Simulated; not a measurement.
# ErH2, a composed functional: a self-consistent calculation at fixed positions

Program: an electronic-structure code (development build), plane waves with its own PAW datasets. The cell matches entry 9009012 of the Crystallography Open Database, at 0.972 times its volume per atom.

## Input

Lengths are in Å, energies in eV and positions fractional. Keys for the starting density, mixing and convergence are left out.

```yaml
crystal:
  lattice:
    - [0.0, 2.537409, 2.537409]
    - [2.537409, 0.0, 2.537409]
    - [2.537409, 2.537409, 0.0]
  atoms:
    - { symbol: Er, position: [0.0, 0.0, 0.0] }
    - { symbol: H, position: [0.25, 0.25, 0.25] }
    - { symbol: H, position: [0.75, 0.75, 0.75] }
kpoints:
  mp_grid: { grid: [6, 6, 6], shift: [0.0, 0.0, 0.0] }
magnetization:
  spin_polarized: false
scf:
  occupations: { method: fermi_dirac }
  lower_state_search: "off"
hamiltonian:
  pseudopotentials: { kind: paw }
  xc: { exchange: { rpbe: 0.4, b88: 0.6 }, correlation: lyp }
basis:
  ecutwfc: 420
```

## Result

- Free energy: -12133.9719 eV per cell, -4044.6573 eV per atom (its zero depends on the PAW datasets)
- Energy extrapolated to zero smearing: -12133.7212 eV per cell
- Valence electrons: 24
- k-points at the start of the run: 16
- Spin: not polarised

Electrons near each atom are the smooth valence density's integral over a sphere (radii in Å: Er 1.40, H 0.66). The spheres may overlap, only waves up to 11 Å⁻¹ are summed, and the values aren't ionic charges.

| Atom | Electrons |
|---|---|
| Er 1 | 20.10 |
| H 2 | 0.74 |
| H 3 | 0.74 |

Long-wave Fourier components of the smooth valence density, as its integral over the cell times exp(-iG·r), in electrons:

| h k l | d, Å | Re | Im |
|---|---|---|---|
| 0 0 1 | 2.930 | 14.4 | 0.00 |
| 0 1 0 | 2.930 | 14.4 | 0.00 |
| 1 0 0 | 2.930 | 14.4 | 0.00 |
| 1 1 1 | 2.930 | 14.4 | 0.00 |
| 0 1 1 | 2.537 | 11.5 | 0.00 |
| 1 0 1 | 2.537 | 11.5 | 0.00 |
| 1 1 0 | 2.537 | 11.5 | 0.00 |
| 0 1 -1 | 1.794 | 9.83 | 0.00 |
| 1 0 -1 | 1.794 | 9.83 | 0.00 |
| 1 1 2 | 1.794 | 9.83 | 0.00 |
| 1 2 1 | 1.794 | 9.83 | 0.00 |
| 1 -1 0 | 1.794 | 9.83 | 0.00 |
| 2 1 1 | 1.794 | 9.83 | 0.00 |
| 0 1 2 | 1.530 | 6.92 | 0.00 |

This state isn't known to be the ground state.
